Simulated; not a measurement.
# CSeSCl2, r2SCAN: a self-consistent calculation at fixed positions

Program: an electronic-structure code (development build), plane waves with its own PAW datasets. The system is an isolated atom, molecule or cluster in a periodic box.

## Input

Lengths are in Å, energies in eV and positions fractional. Keys for the starting density, mixing and convergence are left out.

```yaml
crystal:
  lattice:
    - [12.377732, 0.0, 0.0]
    - [0.0, 13.363443, 0.0]
    - [0.0, 0.0, 12.901964]
  atoms:
    - { symbol: C, position: [0.558984797, 0.477621092, 0.499639682] }
    - { symbol: Se, position: [0.569939035, 0.611545063, 0.541587406] }
    - { symbol: S, position: [0.523668688, 0.442995447, 0.386813832] }
    - { symbol: Cl, position: [0.596803502, 0.37345603, 0.591681662] }
    - { symbol: Cl, position: [0.403196498, 0.62654397, 0.613186168] }
kpoints:
  mp_grid: { grid: [1, 1, 1], shift: [0.0, 0.0, 0.0] }
magnetization:
  spin_polarized: false
scf:
  occupations: { method: fermi_dirac }
  lower_state_search: "off"
hamiltonian:
  pseudopotentials: { kind: paw }
  xc: r2scan
basis:
  ecutwfc: 500
```

## Result

- Free energy: -8801.0267 eV per cell, -1760.2053 eV per atom (its zero depends on the PAW datasets)
- Energy extrapolated to zero smearing: -8801.0222 eV per cell
- Valence electrons: 40
- k-points at the start of the run: 1
- Spin: not polarised

Electrons near each atom are the smooth valence density's integral over a sphere (radii in Å: C 1.06, Se 1.40, S 1.32, Cl 1.28). The spheres may overlap, only waves up to 11 Å⁻¹ are summed, and the values aren't ionic charges.

| Atom | Electrons |
|---|---|
| C 1 | 4.07 |
| Se 2 | 15.12 |
| S 3 | 5.64 |
| Cl 4 | 6.21 |
| Cl 5 | 6.12 |

Long-wave Fourier components of the smooth valence density, as its integral over the cell times exp(-iG·r), in electrons:

| h k l | d, Å | Re | Im |
|---|---|---|---|
| 0 1 0 | 13.363 | -30.6 | 7.46 |
| 0 0 1 | 12.902 | -33.9 | 8.39 |
| 1 0 0 | 12.378 | -34.3 | 8.78 |
| 0 1 1 | 9.282 | 21.8 | -12.2 |
| 0 1 -1 | 9.282 | 30.3 | -1.88 |
| 1 1 0 | 9.081 | 28.1 | -13.5 |
| 1 -1 0 | 9.081 | 24.8 | -0.52 |
| 1 0 1 | 8.932 | 28.5 | -14.8 |
| 1 0 -1 | 8.932 | 30.0 | -2.00 |
| 1 1 1 | 7.426 | -18.8 | 18.4 |
| 1 1 -1 | 7.426 | -27.5 | 7.20 |
| 1 -1 1 | 7.426 | -25.2 | 2.48 |
| 1 -1 -1 | 7.426 | -18.7 | -1.55 |
| 0 2 0 | 6.682 | 9.33 | -10.1 |

This state isn't known to be the ground state.
